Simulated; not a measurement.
# K2MnSe2O6, PBE: a self-consistent calculation at fixed positions

Program: an electronic-structure code (development build), plane waves with its own PAW datasets. The cell is strained, with displaced atoms. It was generated, and needn't be a real material.

## Input

Lengths are in Å, energies in eV and positions fractional. Keys for the starting density, mixing and convergence are left out.

```yaml
crystal:
  lattice:
    - [2.788108, 4.823979, -0.001124]
    - [-2.780418, 4.819539, 0.001554]
    - [-0.005531, -3.214231, 6.182214]
  atoms:
    - { symbol: K, position: [0.216247, 0.186528, 0.605535] }
    - { symbol: K, position: [0.794143, 0.829655, 0.410348] }
    - { symbol: Mn, position: [0.005258, 0.007514, 0.008402] }
    - { symbol: Se, position: [0.639803, 0.618149, 0.878034] }
    - { symbol: Se, position: [0.366727, 0.355878, 0.116103] }
    - { symbol: O, position: [0.735452, 0.277051, 0.785846] }
    - { symbol: O, position: [0.753155, 0.747871, 0.760877] }
    - { symbol: O, position: [0.281518, 0.710121, 0.765597] }
    - { symbol: O, position: [0.235804, 0.734592, 0.22483] }
    - { symbol: O, position: [0.740004, 0.247587, 0.224329] }
    - { symbol: O, position: [0.267544, 0.281757, 0.252419] }
kpoints:
  mp_grid: { grid: [4, 4, 3], shift: [0.0, 0.0, 0.0] }
magnetization:
  spin_polarized: false
scf:
  occupations: { method: fermi_dirac }
  lower_state_search: "off"
hamiltonian:
  pseudopotentials: { kind: paw }
  xc: pbe
basis:
  ecutwfc: 420
```

## Result

- Free energy: -21313.0031 eV per cell, -1937.5457 eV per atom (its zero depends on the PAW datasets)
- Energy extrapolated to zero smearing: -21312.8826 eV per cell
- Valence electrons: 101
- k-points at the start of the run: 26
- Spin: not polarised

Electrons near each atom are the smooth valence density's integral over a sphere (radii in Å: K 1.40, Mn 1.40, Se 1.40, O 0.95). The spheres may overlap, only waves up to 11 Å⁻¹ are summed, and the values aren't ionic charges.

| Atom | Electrons |
|---|---|
| K 1 | 7.86 |
| K 2 | 7.85 |
| Mn 3 | 14.23 |
| Se 4 | 17.19 |
| Se 5 | 17.18 |
| O 6 | 5.86 |
| O 7 | 5.72 |
| O 8 | 5.73 |
| O 9 | 5.67 |
| O 10 | 5.69 |
| O 11 | 5.96 |

Long-wave Fourier components of the smooth valence density, as its integral over the cell times exp(-iG·r), in electrons:

| h k l | d, Å | Re | Im |
|---|---|---|---|
| 0 0 1 | 6.182 | 25.8 | 0.24 |
| 1 0 0 | 4.669 | -3.14 | -0.06 |
| 1 1 -1 | 4.667 | -3.69 | -0.94 |
| 0 1 0 | 4.665 | -3.08 | -2.25 |
| 1 0 -1 | 4.282 | 13.4 | 2.14 |
| 1 1 0 | 4.278 | 10.0 | 2.58 |
| 0 1 -1 | 4.275 | 10.9 | 0.61 |
| 0 1 1 | 3.343 | -19.4 | -4.44 |
| 1 0 1 | 3.342 | -17.0 | -1.07 |
| 1 1 -2 | 3.342 | -16.9 | -2.05 |
| 0 0 2 | 3.091 | -10.5 | -0.63 |
| 1 0 -2 | 2.942 | 37.6 | 1.29 |
| 1 1 1 | 2.940 | 37.2 | -1.75 |
| 0 1 -2 | 2.938 | 36.5 | 1.88 |

This state isn't known to be the ground state.
